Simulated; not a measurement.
# LaCoO3, a composed functional: a self-consistent calculation at fixed positions

Program: an electronic-structure code (development build), plane waves with its own PAW datasets. The cell matches entry 4124852 of the Crystallography Open Database, at 1.034 times its volume per atom.

## Input

Lengths are in Å, energies in eV and positions fractional. Keys for the starting density, mixing and convergence are left out.

```yaml
crystal:
  lattice:
    - [3.862475, 0.0, 0.0]
    - [0.0, 3.862475, 0.0]
    - [0.0, 0.0, 3.862475]
  atoms:
    - { symbol: La, position: [0.0, 0.0, 0.0] }
    - { symbol: Co, position: [0.5, 0.5, 0.5] }
    - { symbol: O, position: [0.5, 0.5, 0.0] }
    - { symbol: O, position: [0.0, 0.5, 0.5] }
    - { symbol: O, position: [0.5, 0.0, 0.5] }
kpoints:
  mp_grid: { grid: [5, 5, 5], shift: [0.0, 0.0, 0.0] }
magnetization:
  spin_polarized: false
scf:
  occupations: { method: gaussian, width: 0.0329 }
  lower_state_search: "off"
hamiltonian:
  pseudopotentials: { kind: paw }
  xc: { exchange: r2scan, correlation: pbesol }
basis:
  ecutwfc: 500
```

## Result

- Free energy: -13125.6228 eV per cell, -2625.1246 eV per atom (its zero depends on the PAW datasets)
- Energy extrapolated to zero smearing: -13125.6228 eV per cell
- Valence electrons: 46
- k-points at the start of the run: 10
- Spin: not polarised

Electrons near each atom are the smooth valence density's integral over a sphere (radii in Å: La 1.40, Co 1.39, O 0.95). The spheres may overlap, only waves up to 11 Å⁻¹ are summed, and the values aren't ionic charges.

| Atom | Electrons |
|---|---|
| La 1 | 7.99 |
| Co 2 | 17.60 |
| O 3 | 5.76 |
| O 4 | 5.76 |
| O 5 | 5.76 |

Long-wave Fourier components of the smooth valence density, as its integral over the cell times exp(-iG·r), in electrons:

| h k l | d, Å | Re | Im |
|---|---|---|---|
| 0 0 1 | 3.862 | -13.2 | 0.00 |
| 0 1 0 | 3.862 | -13.2 | 0.00 |
| 1 0 0 | 3.862 | -13.2 | 0.00 |
| 0 1 1 | 2.731 | 10.9 | 0.00 |
| 0 1 -1 | 2.731 | 10.9 | 0.00 |
| 1 0 1 | 2.731 | 10.9 | 0.00 |
| 1 0 -1 | 2.731 | 10.9 | 0.00 |
| 1 1 0 | 2.731 | 10.9 | 0.00 |
| 1 -1 0 | 2.731 | 10.9 | 0.00 |
| 1 1 1 | 2.230 | 2.17 | 0.00 |
| 1 1 -1 | 2.230 | 2.17 | 0.00 |
| 1 -1 1 | 2.230 | 2.17 | 0.00 |
| 1 -1 -1 | 2.230 | 2.17 | 0.00 |
| 0 0 2 | 1.931 | 19.1 | 0.00 |

This state isn't known to be the ground state.
